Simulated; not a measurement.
# Ce2Ag2Ge2, r2SCAN: a self-consistent calculation at fixed positions

Program: an electronic-structure code (development build), plane waves with its own PAW datasets. The cell is strained, with displaced atoms. It was generated, and needn't be a real material.

## Input

Lengths are in Å, energies in eV and positions fractional. Keys for the starting density, mixing and convergence are left out.

```yaml
crystal:
  lattice:
    - [2.315688, 3.967998, 0.049804]
    - [-2.284751, 3.950137, -0.010392]
    - [0.102143, 0.038612, 7.742139]
  atoms:
    - { symbol: Ce, position: [0.069251, 0.025397, 0.21517] }
    - { symbol: Ce, position: [0.935215, 0.049315, 0.69074] }
    - { symbol: Ag, position: [0.383953, 0.347764, 0.979904] }
    - { symbol: Ag, position: [0.645513, 0.681222, 0.498745] }
    - { symbol: Ge, position: [0.356498, 0.311172, 0.456089] }
    - { symbol: Ge, position: [0.620341, 0.674668, 0.936216] }
kpoints:
  mp_grid: { grid: [5, 5, 3], shift: [0.5, 0.5, 0.5] }
magnetization:
  spin_polarized: false
scf:
  occupations: { method: fermi_dirac, width: 0.0289 }
  lower_state_search: standard
hamiltonian:
  pseudopotentials: { kind: paw }
  xc: r2scan
basis:
  ecutwfc: 500
```

## Result

- Free energy: -36994.8687 eV per cell, -6165.8115 eV per atom (its zero depends on the PAW datasets)
- Energy extrapolated to zero smearing: -36994.8424 eV per cell
- Valence electrons: 90
- k-points at the start of the run: 38
- Spin: not polarised

Electrons near each atom are the smooth valence density's integral over a sphere (radii in Å: Ce 1.40, Ag 1.40, Ge 1.40). The spheres may overlap, only waves up to 11 Å⁻¹ are summed, and the values aren't ionic charges.

| Atom | Electrons |
|---|---|
| Ce 1 | 9.24 |
| Ce 2 | 9.30 |
| Ag 3 | 18.29 |
| Ag 4 | 18.26 |
| Ge 5 | 13.06 |
| Ge 6 | 13.12 |

Long-wave Fourier components of the smooth valence density, as its integral over the cell times exp(-iG·r), in electrons:

| h k l | d, Å | Re | Im |
|---|---|---|---|
| 0 0 1 | 7.740 | -2.18 | 3.21 |
| 1 0 0 | 3.990 | -23.2 | 0.60 |
| 0 1 0 | 3.964 | -11.3 | -2.21 |
| 1 1 0 | 3.959 | -5.25 | -2.50 |
| 0 0 2 | 3.870 | 35.4 | 10.5 |
| 1 0 1 | 3.587 | -12.0 | -9.79 |
| 0 1 -1 | 3.554 | 0.55 | -3.22 |
| 1 1 1 | 3.539 | 7.15 | 7.91 |
| 1 1 -1 | 3.511 | 5.16 | 6.22 |
| 1 0 -1 | 3.507 | 4.97 | -4.39 |
| 0 1 1 | 3.503 | -7.63 | -7.64 |
| 1 0 2 | 2.817 | -30.2 | -13.9 |
| 0 1 -2 | 2.794 | -23.6 | 12.2 |
| 1 1 2 | 2.781 | -19.5 | -5.49 |

This state isn't known to be the ground state.
